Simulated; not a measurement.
# AgCu3N, PBE: a self-consistent calculation at fixed positions

Program: an electronic-structure code (development build), plane waves with its own PAW datasets. The cell is a known structure type with other elements put in, at an estimated volume. It was generated, and needn't be a real material.

## Input

Lengths are in Å, energies in eV and positions fractional. Keys for the starting density, mixing and convergence are left out.

```yaml
crystal:
  lattice:
    - [4.058787, 0.0, 0.0]
    - [0.0, 4.058787, 0.0]
    - [0.0, 0.0, 4.058787]
  atoms:
    - { symbol: Ag, position: [0.0, 0.0, 0.0] }
    - { symbol: Cu, position: [0.0, 0.5, 0.5] }
    - { symbol: Cu, position: [0.5, 0.0, 0.5] }
    - { symbol: Cu, position: [0.5, 0.5, 0.0] }
    - { symbol: "N", position: [0.5, 0.5, 0.5] }
kpoints:
  mp_grid: { grid: [5, 5, 5], shift: [0.0, 0.0, 0.0] }
magnetization:
  spin_polarized: false
scf:
  occupations: { method: fermi_dirac }
  lower_state_search: "off"
hamiltonian:
  pseudopotentials: { kind: paw }
  xc: pbe
basis:
  ecutwfc: 420
```

## Result

- Free energy: -27848.6411 eV per cell, -5569.7282 eV per atom (its zero depends on the PAW datasets)
- Energy extrapolated to zero smearing: -27848.6179 eV per cell
- Valence electrons: 81
- k-points at the start of the run: 10
- Spin: not polarised

Electrons near each atom are the smooth valence density's integral over a sphere (radii in Å: Ag 1.40, Cu 1.40, N 1.02). The spheres may overlap, only waves up to 11 Å⁻¹ are summed, and the values aren't ionic charges.

| Atom | Electrons |
|---|---|
| Ag 1 | 17.83 |
| Cu 2 | 18.50 |
| Cu 3 | 18.50 |
| Cu 4 | 18.50 |
| N 5 | 4.82 |

Long-wave Fourier components of the smooth valence density, as its integral over the cell times exp(-iG·r), in electrons:

| h k l | d, Å | Re | Im |
|---|---|---|---|
| 0 0 1 | 4.059 | -5.20 | 0.00 |
| 0 1 0 | 4.059 | -5.20 | 0.00 |
| 1 0 0 | 4.059 | -5.20 | 0.00 |
| 0 1 1 | 2.870 | 1.16 | 0.00 |
| 0 1 -1 | 2.870 | 1.16 | 0.00 |
| 1 0 1 | 2.870 | 1.16 | 0.00 |
| 1 0 -1 | 2.870 | 1.16 | 0.00 |
| 1 1 0 | 2.870 | 1.16 | 0.00 |
| 1 -1 0 | 2.870 | 1.16 | 0.00 |
| 1 1 1 | 2.343 | 45.7 | 0.00 |
| 1 1 -1 | 2.343 | 45.7 | 0.00 |
| 1 -1 1 | 2.343 | 45.7 | 0.00 |
| 1 -1 -1 | 2.343 | 45.7 | 0.00 |
| 0 0 2 | 2.029 | 45.1 | 0.00 |

This state isn't known to be the ground state.
